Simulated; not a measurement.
# Ag2YIn, r2SCAN: a self-consistent calculation at fixed positions

Program: an electronic-structure code (development build), plane waves with its own PAW datasets. The cell is a slab in vacuum. It was generated, and needn't be a real material.

## Input

Lengths are in Å, energies in eV and positions fractional. Keys for the starting density, mixing and convergence are left out.

```yaml
crystal:
  lattice:
    - [4.980675, 0.0, 0.0]
    - [0.212876, -6.94384, 0.0]
    - [0.0, 0.0, 14.080028]
  atoms:
    - { symbol: Ag, position: [0.755738, 0.476258, 0.085982] }
    - { symbol: Ag, position: [0.743936, 0.979615, 0.099368] }
    - { symbol: "Y", position: [0.286952, 0.734253, 0.087411] }
    - { symbol: In, position: [0.235221, 0.288908, 0.095409] }
kpoints:
  mp_grid: { grid: [4, 3, 1], shift: [0.0, 0.5, 0.0] }
magnetization:
  spin_polarized: false
scf:
  occupations: { method: fermi_dirac, width: 0.0526 }
  lower_state_search: "off"
hamiltonian:
  pseudopotentials: { kind: paw }
  xc: r2scan
basis:
  ecutwfc: 500
```

## Result

- Free energy: -24676.3091 eV per cell, -6169.0773 eV per atom (its zero depends on the PAW datasets)
- Energy extrapolated to zero smearing: -24676.2817 eV per cell
- Valence electrons: 62
- k-points at the start of the run: 7
- Spin: not polarised

Electrons near each atom are the smooth valence density's integral over a sphere (radii in Å: Ag 1.40, Y 1.40, In 1.40). The spheres may overlap, only waves up to 11 Å⁻¹ are summed, and the values aren't ionic charges.

| Atom | Electrons |
|---|---|
| Ag 1 | 18.05 |
| Ag 2 | 17.97 |
| Y 3 | 8.68 |
| In 4 | 11.39 |

Long-wave Fourier components of the smooth valence density, as the integral over the cell of the density times exp(-iG·r), in electrons:

| h k l | d, Å | Re | Im |
|---|---|---|---|
| 0 0 1 | 14.080 | 50.4 | -33.1 |
| 0 0 2 | 7.040 | 22.2 | -51.1 |
| 0 1 0 | 6.944 | -3.65 | -2.64 |
| 0 1 1 | 6.228 | -5.37 | -1.28 |
| 0 1 -1 | 6.228 | -2.11 | -2.78 |
| 1 0 0 | 4.978 | -0.87 | 14.8 |
| 0 1 2 | 4.944 | -6.18 | 1.35 |
| 0 1 -2 | 4.944 | -1.30 | -2.47 |
| 1 0 1 | 4.694 | 7.33 | 12.6 |
| 1 0 -1 | 4.694 | -8.76 | 11.7 |
| 0 0 3 | 4.693 | -8.44 | -48.8 |
| 1 1 0 | 4.106 | -3.62 | 0.45 |
| 1 0 2 | 4.065 | 12.5 | 6.10 |
| 1 0 -2 | 4.065 | -13.2 | 4.72 |

This state isn't known to be the ground state.
